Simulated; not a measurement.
# BiI3Ni, a composed functional: a self-consistent calculation at fixed positions

Program: an electronic-structure code (development build), plane waves with its own PAW datasets. The cell is a known structure type with other elements put in, then strained and with its atoms displaced. It was generated, and needn't be a real material.

## Input

Lengths are in Å, energies in eV and positions fractional. Keys for the starting density, mixing and convergence are left out.

```yaml
crystal:
  lattice:
    - [6.343612, 0.061932, 0.014801]
    - [0.061932, 6.205586, -0.123541]
    - [0.014801, -0.123541, 6.494107]
  atoms:
    - { symbol: Bi, position: [0.487176, 0.482904, 0.495606] }
    - { symbol: I, position: [0.978561, 0.500125, 0.49417] }
    - { symbol: I, position: [0.497876, 0.00968, 0.517451] }
    - { symbol: I, position: [0.507646, 0.493187, 0.001576] }
    - { symbol: Ni, position: [0.978156, 0.988226, 0.004168] }
kpoints:
  mp_grid: { grid: [3, 3, 3], shift: [0.5, 0.5, 0.0] }
magnetization:
  spin_polarized: false
scf:
  occupations: { method: fermi_dirac }
  lower_state_search: "off"
hamiltonian:
  pseudopotentials: { kind: paw }
  xc: { exchange: r2scan, correlation: pbe }
basis:
  ecutwfc: 500
```

## Result

- Free energy: -40832.8422 eV per cell, -8166.5684 eV per atom (its zero depends on the PAW datasets)
- Energy extrapolated to zero smearing: -40832.6679 eV per cell
- Valence electrons: 84
- k-points at the start of the run: 14
- Spin: not polarised

Electrons near each atom are the smooth valence density's integral over a sphere (radii in Å: Bi 1.40, I 1.40, Ni 1.38). The spheres may overlap, only waves up to 11 Å⁻¹ are summed, and the values aren't ionic charges.

| Atom | Electrons |
|---|---|
| Bi 1 | 12.56 |
| I 2 | 15.06 |
| I 3 | 15.09 |
| I 4 | 15.04 |
| Ni 5 | 16.72 |

Long-wave Fourier components of the smooth valence density, as its integral over the cell times exp(-iG·r), in electrons:

| h k l | d, Å | Re | Im |
|---|---|---|---|
| 0 0 1 | 6.490 | -10.9 | 0.16 |
| 1 0 0 | 6.343 | -11.0 | 3.80 |
| 0 1 0 | 6.201 | -10.7 | -1.64 |
| 0 1 -1 | 4.574 | 13.0 | 0.58 |
| 1 0 1 | 4.548 | 13.0 | 0.14 |
| 1 0 -1 | 4.524 | 12.7 | 3.94 |
| 1 1 0 | 4.479 | 12.5 | 4.06 |
| 0 1 1 | 4.399 | 13.0 | 4.44 |
| 1 -1 0 | 4.391 | 12.9 | -3.22 |
| 1 1 -1 | 3.729 | 40.6 | 3.91 |
| 1 -1 1 | 3.691 | 40.5 | 0.97 |
| 1 1 1 | 3.645 | 40.1 | 0.68 |
| 1 -1 -1 | 3.585 | 39.8 | 4.15 |
| 0 0 2 | 3.245 | 54.7 | -2.04 |

This state isn't known to be the ground state.
